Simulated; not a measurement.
# Sb2Ni2Sm, r2SCAN: a self-consistent calculation at fixed positions

Program: an electronic-structure code (development build), plane waves with its own PAW datasets. The cell is a slab in vacuum. It was generated, and needn't be a real material.

## Input

Lengths are in Å, energies in eV and positions fractional. Keys for the starting density, mixing and convergence are left out.

```yaml
crystal:
  lattice:
    - [4.170435, 0.0, 0.0]
    - [2.647412, -5.335938, 0.0]
    - [0.0, 0.0, 16.184543]
  atoms:
    - { symbol: Sb, position: [0.280066, 0.415316, 0.112985] }
    - { symbol: Sb, position: [0.423433, 0.020003, 0.183448] }
    - { symbol: Ni, position: [0.669314, 0.610442, 0.084065] }
    - { symbol: Ni, position: [0.051442, 0.771447, 0.212038] }
    - { symbol: Sm, position: [0.001918, 0.033025, 0.034461] }
kpoints:
  mp_grid: { grid: [5, 4, 1], shift: [0.5, 0.0, 0.0] }
magnetization:
  spin_polarized: true
scf:
  occupations: { method: methfessel_paxton, width: 0.0254 }
hamiltonian:
  pseudopotentials: { kind: paw }
  xc: r2scan
basis:
  ecutwfc: 500
```

## Result

- Free energy: -32944.9889 eV per cell, -6588.9978 eV per atom (its zero depends on the PAW datasets)
- Energy extrapolated to zero smearing: -32944.9889 eV per cell
- Valence electrons: 82
- k-points at the start of the run: 11
- Spin: collinear
- Total spin moment of the cell: about 6.0 μB

Electrons near each atom are the smooth valence density's integral over a sphere (radii in Å: Sb 1.40, Ni 1.38, Sm 1.40). The spheres may overlap, only waves up to 11 Å⁻¹ are summed, and the values aren't ionic charges. The spin moments are the program's own, from other spheres that don't overlap.

| Atom | Electrons | Spin moment, μB |
|---|---|---|
| Sb 1 | 13.58 | -0.01 |
| Sb 2 | 13.43 | -0.01 |
| Ni 3 | 17.79 | -0.17 |
| Ni 4 | 17.55 | 0.07 |
| Sm 5 | 13.79 | 5.70 |

Long-wave Fourier components of the smooth valence density, as its integral over the cell times exp(-iG·r), in electrons:

| h k l | d, Å | Re | Im |
|---|---|---|---|
| 0 0 1 | 16.184 | 51.8 | -52.7 |
| 0 0 2 | 8.092 | -0.90 | -52.9 |
| 0 0 3 | 5.395 | -19.2 | -18.7 |
| 0 1 0 | 5.336 | 3.49 | 16.3 |
| 0 1 1 | 5.068 | 13.2 | 2.27 |
| 0 1 -1 | 5.068 | -16.4 | 7.82 |
| 0 1 2 | 4.455 | 1.30 | -4.92 |
| 0 1 -2 | 4.455 | -14.9 | -16.9 |
| 0 0 4 | 4.046 | -3.43 | -1.63 |
| 1 1 0 | 4.010 | 0.66 | 2.63 |
| 1 1 1 | 3.893 | 10.8 | -1.72 |
| 1 1 -1 | 3.893 | -5.72 | -9.98 |
| 0 1 3 | 3.794 | -5.18 | 9.99 |
| 0 1 -3 | 3.794 | 8.91 | -25.2 |

This state isn't known to be the ground state. An open f shell has many self-consistent states, and a run often ends in a higher one.
